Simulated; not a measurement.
# Cu2Si2Sr, r2SCAN: a self-consistent calculation at fixed positions

Program: an electronic-structure code (development build), plane waves with its own PAW datasets. The cell is strained, with displaced atoms. It was generated, and needn't be a real material.

## Input

Lengths are in Å, energies in eV and positions fractional. Keys for the starting density, mixing and convergence are left out.

```yaml
crystal:
  lattice:
    - [0.03837, 4.231631, 0.046924]
    - [4.344377, 0.03837, 0.077977]
    - [2.098544, 2.079139, -5.024291]
  atoms:
    - { symbol: Cu, position: [0.731924, 0.275656, 0.503786] }
    - { symbol: Cu, position: [0.255385, 0.733, 0.500301] }
    - { symbol: Si, position: [0.370331, 0.355071, 0.243374] }
    - { symbol: Si, position: [0.60297, 0.667229, 0.755258] }
    - { symbol: Sr, position: [0.966131, 0.996347, 0.979492] }
kpoints:
  mp_grid: { grid: [5, 5, 4], shift: [0.5, 0.5, 0.0] }
magnetization:
  spin_polarized: false
scf:
  occupations: { method: fermi_dirac }
  lower_state_search: "off"
hamiltonian:
  pseudopotentials: { kind: paw }
  xc: r2scan
basis:
  ecutwfc: 500
```

## Result

- Free energy: -18097.2086 eV per cell, -3619.4417 eV per atom (its zero depends on the PAW datasets)
- Energy extrapolated to zero smearing: -18097.1822 eV per cell
- Valence electrons: 56
- k-points at the start of the run: 51
- Spin: not polarised

Electrons near each atom are the smooth valence density's integral over a sphere (radii in Å: Cu 1.40, Si 1.40, Sr 1.40). The spheres may overlap, only waves up to 11 Å⁻¹ are summed, and the values aren't ionic charges.

| Atom | Electrons |
|---|---|
| Cu 1 | 18.60 |
| Cu 2 | 18.60 |
| Si 3 | 3.33 |
| Si 4 | 3.38 |
| Sr 5 | 8.08 |

Long-wave Fourier components of the smooth valence density, as the integral over the cell of the density times exp(-iG·r), in electrons:

| h k l | d, Å | Re | Im |
|---|---|---|---|
| 0 0 1 | 5.083 | -26.9 | 1.39 |
| 0 1 0 | 4.046 | -0.38 | 0.43 |
| 0 1 1 | 3.942 | 7.38 | 0.96 |
| 1 0 0 | 3.936 | 0.69 | 0.96 |
| 1 0 1 | 3.876 | 5.06 | 1.84 |
| 1 1 1 | 3.057 | -22.8 | 1.71 |
| 1 -1 0 | 3.004 | -22.0 | -0.71 |
| 0 1 -1 | 2.719 | 8.70 | -0.57 |
| 1 0 -1 | 2.673 | 7.17 | 0.53 |
| 1 1 0 | 2.668 | 31.1 | 1.26 |
| 0 1 2 | 2.626 | 0.10 | 1.24 |
| 1 0 2 | 2.618 | 2.88 | 1.80 |
| 1 -1 1 | 2.597 | 29.9 | 2.58 |
| 1 -1 -1 | 2.575 | 30.3 | 2.37 |

This state isn't known to be the ground state.
